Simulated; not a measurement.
# Ru4Ge4Lu4, PBE: a self-consistent calculation at fixed positions

Program: an electronic-structure code (development build), plane waves with its own PAW datasets. The cell matches entry 1521568 of the Crystallography Open Database, at 0.983 times its volume per atom.

## Input

Lengths are in Å, energies in eV and positions fractional. Keys for the starting density, mixing and convergence are left out.

```yaml
crystal:
  lattice:
    - [6.830793, 0.0, 0.0]
    - [0.0, 4.234077, 0.0]
    - [0.0, 0.0, 7.262253]
  atoms:
    - { symbol: Ru, position: [0.158, 0.25, 0.562] }
    - { symbol: Ru, position: [0.342, 0.75, 0.062] }
    - { symbol: Ru, position: [0.658, 0.25, 0.938] }
    - { symbol: Ru, position: [0.842, 0.75, 0.438] }
    - { symbol: Ge, position: [0.794, 0.25, 0.612] }
    - { symbol: Ge, position: [0.706, 0.75, 0.112] }
    - { symbol: Ge, position: [0.294, 0.25, 0.888] }
    - { symbol: Ge, position: [0.206, 0.75, 0.388] }
    - { symbol: Lu, position: [0.495, 0.25, 0.309] }
    - { symbol: Lu, position: [0.005, 0.75, 0.809] }
    - { symbol: Lu, position: [0.995, 0.25, 0.191] }
    - { symbol: Lu, position: [0.505, 0.75, 0.691] }
kpoints:
  mp_grid: { grid: [3, 4, 3], shift: [0.5, 0.0, 0.5] }
magnetization:
  spin_polarized: false
scf:
  occupations: { method: fermi_dirac }
  lower_state_search: "off"
hamiltonian:
  pseudopotentials: { kind: paw }
  xc: pbe
basis:
  ecutwfc: 420
```

## Result

- Free energy: -99632.6347 eV per cell, -8302.7196 eV per atom (its zero depends on the PAW datasets)
- Energy extrapolated to zero smearing: -99632.5089 eV per cell
- Valence electrons: 220
- k-points at the start of the run: 12
- Spin: not polarised

Electrons near each atom are the smooth valence density's integral over a sphere (radii in Å: Ru 1.40, Ge 1.40, Lu 1.40). The spheres may overlap, only waves up to 11 Å⁻¹ are summed, and the values aren't ionic charges.

| Atom | Electrons |
|---|---|
| Ru 1 | 15.40 |
| Ru 2 | 15.40 |
| Ru 3 | 15.40 |
| Ru 4 | 15.40 |
| Ge 5 | 13.39 |
| Ge 6 | 13.39 |
| Ge 7 | 13.39 |
| Ge 8 | 13.39 |
| Lu 9 | 22.97 |
| Lu 10 | 22.97 |
| Lu 11 | 22.97 |
| Lu 12 | 22.97 |

Long-wave Fourier components of the smooth valence density, as its integral over the cell times exp(-iG·r), in electrons:

| h k l | d, Å | Re | Im |
|---|---|---|---|
| 1 0 1 | 4.976 | -5.83 | 0.00 |
| 1 0 -1 | 4.976 | -5.83 | 0.00 |
| 0 1 1 | 3.658 | -26.0 | 0.00 |
| 0 1 -1 | 3.658 | 26.0 | 0.00 |
| 0 0 2 | 3.631 | -17.0 | 0.00 |
| 2 0 0 | 3.415 | 20.7 | 0.00 |
| 1 1 1 | 3.225 | 3.32 | 0.00 |
| 1 1 -1 | 3.225 | 3.32 | 0.00 |
| 1 -1 1 | 3.225 | -3.32 | 0.00 |
| 1 -1 -1 | 3.225 | -3.32 | 0.00 |
| 1 0 2 | 3.206 | 15.5 | 0.00 |
| 1 0 -2 | 3.206 | -15.5 | 0.00 |
| 2 0 1 | 3.091 | 4.52 | 0.00 |
| 2 0 -1 | 3.091 | -4.52 | 0.00 |

This state isn't known to be the ground state.
